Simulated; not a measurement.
# BaNd2NiO5, a composed functional: a self-consistent calculation at fixed positions

Program: an electronic-structure code (development build), plane waves with its own PAW datasets. The cell is disordered. It was generated, and needn't be a real material.

## Input

Lengths are in Å, energies in eV and positions fractional. Keys for the starting density, mixing and convergence are left out.

```yaml
crystal:
  lattice:
    - [5.266676, -0.233575, 0.528383]
    - [-1.011628, 5.133248, -0.143719]
    - [0.826891, 1.330484, 5.316478]
  atoms:
    - { symbol: Ba, position: [0.899998, 0.496868, 0.134365] }
    - { symbol: Nd, position: [0.403681, 0.251189, 0.882503] }
    - { symbol: Nd, position: [0.601957, 0.868109, 0.518226] }
    - { symbol: Ni, position: [0.954309, 0.321084, 0.642777] }
    - { symbol: O, position: [0.380127, 0.767527, 0.108824] }
    - { symbol: O, position: [0.133925, 0.023641, 0.631676] }
    - { symbol: O, position: [0.30751, 0.523785, 0.374031] }
    - { symbol: O, position: [0.071302, 0.931472, 0.268943] }
    - { symbol: O, position: [0.420644, 0.256134, 0.432052] }
kpoints:
  mp_grid: { grid: [4, 4, 4], shift: [0.5, 0.0, 0.5] }
magnetization:
  spin_polarized: false
scf:
  occupations: { method: cold, width: 0.1285 }
  lower_state_search: "off"
hamiltonian:
  pseudopotentials: { kind: paw }
  xc:
    exchange: { pbe: { weight: 1.0, kappa: 1.197, mu: 0.2694 } }
    correlation: pbesol
basis:
  ecutwfc: 420
```

## Result

- Free energy: -29556.0719 eV per cell, -3284.0080 eV per atom (its zero depends on the PAW datasets)
- Energy extrapolated to zero smearing: -29556.0466 eV per cell
- Valence electrons: 86
- k-points at the start of the run: 32
- Spin: not polarised

Electrons near each atom are the smooth valence density's integral over a sphere (radii in Å: Ba 1.40, Nd 1.40, Ni 1.38, O 0.95). The spheres may overlap, only waves up to 11 Å⁻¹ are summed, and the values aren't ionic charges.

| Atom | Electrons |
|---|---|
| Ba 1 | 7.54 |
| Nd 2 | 11.66 |
| Nd 3 | 11.59 |
| Ni 4 | 17.75 |
| O 5 | 5.54 |
| O 6 | 5.52 |
| O 7 | 5.59 |
| O 8 | 5.55 |
| O 9 | 5.61 |

Long-wave Fourier components of the smooth valence density, as its integral over the cell times exp(-iG·r), in electrons:

| h k l | d, Å | Re | Im |
|---|---|---|---|
| 0 0 1 | 5.219 | -17.2 | 5.02 |
| 1 0 0 | 4.926 | 2.26 | -8.88 |
| 0 1 0 | 4.922 | -1.09 | -15.0 |
| 1 0 1 | 4.247 | -9.26 | 1.34 |
| 1 -1 0 | 4.141 | -3.59 | 6.37 |
| 0 1 1 | 4.133 | 15.2 | 5.40 |
| 1 -1 1 | 3.297 | -5.45 | -16.6 |
| 0 1 -1 | 3.204 | -21.5 | 4.24 |
| 1 -1 -1 | 3.193 | 4.02 | -11.6 |
| 1 0 -1 | 3.155 | -0.63 | -9.73 |
| 1 1 1 | 3.140 | 13.5 | -2.20 |
| 1 1 0 | 3.062 | -5.28 | -11.0 |
| 1 0 2 | 2.644 | -5.64 | -18.2 |
| 0 0 2 | 2.609 | 1.70 | -10.7 |

This state isn't known to be the ground state.
